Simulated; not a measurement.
# Sb2Te4Sn, PBE0: a self-consistent calculation at fixed positions

Program: an electronic-structure code (development build), plane waves with its own PAW datasets. The cell is strained, with displaced atoms. It was generated, and needn't be a real material.

## Input

Lengths are in Å, energies in eV and positions fractional. Keys for the starting density, mixing and convergence are left out.

```yaml
crystal:
  lattice:
    - [4.243445, -0.000614, -0.01615]
    - [-2.122254, 3.673133, 0.006804]
    - [-2.173984, 1.219851, 13.628067]
  atoms:
    - { symbol: Sb, position: [0.436638, 0.53447, 0.302848] }
    - { symbol: Sb, position: [0.598358, 0.440794, 0.704737] }
    - { symbol: Te, position: [0.085231, 0.868583, 0.44592] }
    - { symbol: Te, position: [0.843201, 0.115539, 0.55356] }
    - { symbol: Sn, position: [0.957144, 0.964921, 0.01642] }
    - { symbol: Te, position: [0.250833, 0.682373, 0.88024] }
    - { symbol: Te, position: [0.598862, 0.191065, 0.14153] }
kpoints:
  mp_grid: { grid: [3, 3, 1], shift: [0, 0, 0] }
magnetization:
  spin_polarized: false
scf:
  occupations: { method: fermi_dirac }
hamiltonian:
  pseudopotentials: { kind: paw }
  xc: pbe0
basis:
  ecutwfc: 420
```

## Result

The hybrid ran on the mesh above. Its free energy and density were then corrected to a 5×5×2 mesh, by adding the change that a PBE run showed between the two meshes.

- Free energy: -46935.7432 eV per cell, -6705.1062 eV per atom (its zero depends on the PAW datasets)
- Valence electrons: 108
- k-points at the start of the run: 5
- Spin: not polarised

Electrons near each atom are the smooth valence density's integral over a sphere (radii in Å: Sb 1.40, Te 1.40, Sn 1.40). The spheres may overlap, only waves up to 11 Å⁻¹ are summed, and the values aren't ionic charges.

| Atom | Electrons |
|---|---|
| Sb 1 | 12.90 |
| Sb 2 | 12.82 |
| Te 3 | 14.21 |
| Te 4 | 14.18 |
| Sn 5 | 12.14 |
| Te 6 | 14.03 |
| Te 7 | 14.11 |

Long-wave Fourier components of the smooth valence density, as its integral over the cell times exp(-iG·r), in electrons:

| h k l | d, Å | Re | Im |
|---|---|---|---|
| 0 0 1 | 13.620 | -3.47 | -2.65 |
| 0 0 2 | 6.810 | 10.5 | -1.11 |
| 0 0 3 | 4.540 | -3.35 | -0.65 |
| 1 -1 -1 | 3.662 | -7.47 | 4.70 |
| 0 1 0 | 3.658 | 4.67 | 1.10 |
| 1 0 0 | 3.657 | -2.18 | 3.37 |
| 1 0 -1 | 3.620 | -4.08 | -10.7 |
| 0 1 1 | 3.614 | -4.11 | -4.00 |
| 1 -1 0 | 3.613 | 4.89 | -3.38 |
| 1 -1 -2 | 3.465 | 4.65 | 2.93 |
| 0 1 -1 | 3.457 | 3.28 | 8.71 |
| 1 0 1 | 3.450 | -7.03 | 0.53 |
| 0 0 4 | 3.405 | -0.83 | 1.37 |
| 1 0 -2 | 3.360 | 4.39 | -5.87 |

This state isn't known to be the ground state.
